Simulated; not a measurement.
# Pt2F8, PBE: a self-consistent calculation at fixed positions

Program: an electronic-structure code (development build), plane waves with its own PAW datasets. The cell is strained, with displaced atoms. It was generated, and needn't be a real material.

## Input

Lengths are in Å, energies in eV and positions fractional. Keys for the starting density, mixing and convergence are left out.

```yaml
crystal:
  lattice:
    - [-0.03345, 4.63575, 2.776078]
    - [-0.060294, -4.698716, 2.878419]
    - [4.842518, 0.045347, -2.905942]
  atoms:
    - { symbol: Pt, position: [0.023158, 0.999576, 0.015352] }
    - { symbol: Pt, position: [0.768211, 0.264365, 0.541181] }
    - { symbol: F, position: [0.247256, 0.968175, 0.288646] }
    - { symbol: F, position: [0.706217, 0.940001, 0.700527] }
    - { symbol: F, position: [0.70109, 0.934149, 0.167278] }
    - { symbol: F, position: [0.712572, 0.482501, 0.802829] }
    - { symbol: F, position: [0.761003, 0.51659, 0.284987] }
    - { symbol: F, position: [0.164496, 0.447002, 0.684617] }
    - { symbol: F, position: [0.243225, 0.466947, 0.237838] }
    - { symbol: F, position: [0.256526, 0.03604, 0.835687] }
kpoints:
  mp_grid: { grid: [4, 4, 4], shift: [0.5, 0.0, 0.5] }
magnetization:
  spin_polarized: false
scf:
  occupations: { method: fermi_dirac }
  lower_state_search: "off"
hamiltonian:
  pseudopotentials: { kind: paw }
  xc: pbe
basis:
  ecutwfc: 420
```

## Result

- Free energy: -31499.5961 eV per cell, -3149.9596 eV per atom (its zero depends on the PAW datasets)
- Energy extrapolated to zero smearing: -31499.5787 eV per cell
- Valence electrons: 92
- k-points at the start of the run: 32
- Spin: not polarised

Electrons near each atom are the smooth valence density's integral over a sphere (radii in Å: Pt 1.40, F 0.96). The spheres may overlap, only waves up to 11 Å⁻¹ are summed, and the values aren't ionic charges.

| Atom | Electrons |
|---|---|
| Pt 1 | 17.68 |
| Pt 2 | 17.60 |
| F 3 | 6.78 |
| F 4 | 6.68 |
| F 5 | 6.65 |
| F 6 | 6.75 |
| F 7 | 6.52 |
| F 8 | 6.86 |
| F 9 | 6.57 |
| F 10 | 6.76 |

Long-wave Fourier components of the smooth valence density, as the integral over the cell of the density times exp(-iG·r), in electrons:

| h k l | d, Å | Re | Im |
|---|---|---|---|
| 0 0 1 | 4.794 | 1.98 | 1.21 |
| 1 -1 0 | 4.666 | 1.93 | -1.74 |
| 0 1 -1 | 4.406 | 11.0 | 13.6 |
| 1 0 -1 | 4.327 | 15.0 | -12.9 |
| 0 1 0 | 4.296 | 11.4 | -12.1 |
| 1 0 0 | 4.241 | 13.5 | 11.4 |
| 1 -1 1 | 3.352 | 23.0 | -8.41 |
| 1 -1 -1 | 3.335 | 25.1 | -1.09 |
| 1 1 -1 | 2.826 | 0.11 | -1.01 |
| 0 1 -2 | 2.713 | 15.1 | -6.62 |
| 1 0 -2 | 2.689 | 1.61 | 9.80 |
| 1 -2 1 | 2.659 | 12.2 | 14.1 |
| 0 1 1 | 2.636 | 19.1 | 8.39 |
| 1 -2 0 | 2.630 | 11.5 | -10.9 |

This state isn't known to be the ground state.
